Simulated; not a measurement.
# Cu4Sn4, a composed functional: a self-consistent calculation at fixed positions

Program: an electronic-structure code (development build), plane waves with its own PAW datasets. The cell is strained, with displaced atoms. It was generated, and needn't be a real material.

## Input

Lengths are in Å, energies in eV and positions fractional. Keys for the starting density, mixing and convergence are left out.

```yaml
crystal:
  lattice:
    - [4.134791, 0.024685, -5.088863]
    - [-2.078174, 3.64409, -0.026491]
    - [4.120323, -0.05793, 5.076944]
  atoms:
    - { symbol: Cu, position: [0.994335, 0.92502, 0.013242] }
    - { symbol: Cu, position: [0.492451, 0.988949, 0.50841] }
    - { symbol: Cu, position: [0.238529, 0.061437, 0.783865] }
    - { symbol: Cu, position: [0.79779, 0.088136, 0.324479] }
    - { symbol: Sn, position: [0.021433, 0.683002, 0.301442] }
    - { symbol: Sn, position: [0.55662, 0.648931, 0.805857] }
    - { symbol: Sn, position: [0.501601, 0.338559, 0.204014] }
    - { symbol: Sn, position: [0.920212, 0.346937, 0.737276] }
kpoints:
  mp_grid: { grid: [3, 5, 3], shift: [0.0, 0.0, 0.0] }
magnetization:
  spin_polarized: false
scf:
  occupations: { method: tetrahedron }
  lower_state_search: "off"
hamiltonian:
  pseudopotentials: { kind: paw }
  xc: { exchange: r2scan, correlation: pbesol }
basis:
  ecutwfc: 500
```

## Result

- Free energy: -50733.1500 eV per cell, -6341.6438 eV per atom (its zero depends on the PAW datasets)
- Valence electrons: 132
- k-points at the start of the run: 23
- Spin: not polarised

Electrons near each atom are the smooth valence density's integral over a sphere (radii in Å: Cu 1.40, Sn 1.40). The spheres may overlap, only waves up to 11 Å⁻¹ are summed, and the values aren't ionic charges.

| Atom | Electrons |
|---|---|
| Cu 1 | 18.92 |
| Cu 2 | 18.65 |
| Cu 3 | 18.62 |
| Cu 4 | 18.92 |
| Sn 5 | 12.35 |
| Sn 6 | 12.27 |
| Sn 7 | 12.27 |
| Sn 8 | 12.44 |

Long-wave Fourier components of the smooth valence density, as its integral over the cell times exp(-iG·r), in electrons:

| h k l | d, Å | Re | Im |
|---|---|---|---|
| 1 0 0 | 5.880 | 5.67 | 7.35 |
| 0 0 1 | 5.822 | -1.54 | 1.30 |
| 1 0 -1 | 5.082 | -0.04 | -2.67 |
| 0 1 -1 | 3.895 | -6.58 | 7.16 |
| 1 -1 0 | 3.860 | 0.90 | -12.2 |
| 0 1 0 | 3.635 | 37.9 | -5.52 |
| 1 -1 1 | 3.602 | 41.9 | -7.81 |
| 1 0 1 | 3.577 | 40.2 | -12.6 |
| 2 0 -1 | 3.075 | -1.32 | 2.75 |
| 1 0 -2 | 3.050 | 1.24 | -6.88 |
| 1 1 -1 | 2.980 | -27.9 | 15.8 |
| 0 1 -2 | 2.946 | 25.6 | 8.62 |
| 2 0 0 | 2.940 | 28.6 | 7.78 |
| 1 -1 -1 | 2.934 | 31.8 | -20.9 |

This state isn't known to be the ground state.
